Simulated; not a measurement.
# Ni2Si2Tm, a composed functional: a self-consistent calculation at fixed positions

Program: an electronic-structure code (development build), plane waves with its own PAW datasets. The cell is disordered. It was generated, and needn't be a real material.

## Input

Lengths are in Å, energies in eV and positions fractional. Keys for the starting density, mixing and convergence are left out.

```yaml
crystal:
  lattice:
    - [3.883805, -0.934379, -0.288387]
    - [-0.105764, 5.560761, -0.156126]
    - [-0.544384, -0.208633, 3.721004]
  atoms:
    - { symbol: Ni, position: [0.140834, 0.259749, 0.222422] }
    - { symbol: Ni, position: [0.255825, 0.75081, 0.007274] }
    - { symbol: Si, position: [0.513283, 0.59615, 0.579418] }
    - { symbol: Si, position: [0.742078, 0.502346, 0.114538] }
    - { symbol: Tm, position: [0.63968, 0.086703, 0.620387] }
kpoints:
  mp_grid: { grid: [5, 4, 5], shift: [0.5, 0.0, 0.0] }
magnetization:
  spin_polarized: false
scf:
  occupations: { method: fermi_dirac, width: 0.0611 }
  lower_state_search: "off"
hamiltonian:
  pseudopotentials: { kind: paw }
  xc:
    exchange: { pbe: { weight: 1.0, kappa: 0.562, mu: 0.2175 } }
    correlation: pbe
basis:
  ecutwfc: 420
```

## Result

- Free energy: -25835.4667 eV per cell, -5167.0933 eV per atom (its zero depends on the PAW datasets)
- Energy extrapolated to zero smearing: -25835.3671 eV per cell
- Valence electrons: 67
- k-points at the start of the run: 51
- Spin: not polarised

Electrons near each atom are the smooth valence density's integral over a sphere (radii in Å: Ni 1.38, Si 1.40, Tm 1.40). The spheres may overlap, only waves up to 11 Å⁻¹ are summed, and the values aren't ionic charges.

| Atom | Electrons |
|---|---|
| Ni 1 | 17.89 |
| Ni 2 | 17.77 |
| Si 3 | 4.01 |
| Si 4 | 3.90 |
| Tm 5 | 21.11 |

Long-wave Fourier components of the smooth valence density, as the integral over the cell of the density times exp(-iG·r), in electrons:

| h k l | d, Å | Re | Im |
|---|---|---|---|
| 0 1 0 | 5.337 | 11.2 | -8.74 |
| 1 0 0 | 3.778 | -4.31 | -11.0 |
| 0 0 1 | 3.657 | 4.40 | -3.58 |
| 1 -1 0 | 3.576 | -18.7 | 15.3 |
| 0 1 -1 | 3.230 | -2.57 | 6.39 |
| 1 0 -1 | 2.987 | 27.8 | -7.53 |
| 0 1 1 | 2.841 | -16.8 | 26.2 |
| 1 1 0 | 2.751 | 0.91 | 5.24 |
| 1 -1 -1 | 2.729 | -6.36 | 15.6 |
| 0 2 0 | 2.669 | -17.8 | -11.9 |
| 1 -2 0 | 2.527 | -22.7 | 18.0 |
| 1 1 -1 | 2.499 | 28.5 | -19.9 |
| 1 -1 1 | 2.413 | 3.15 | -18.8 |
| 1 0 1 | 2.373 | -8.99 | -34.2 |

This state isn't known to be the ground state. Spin polarisation was switched off, and a magnetic state may lie much lower.
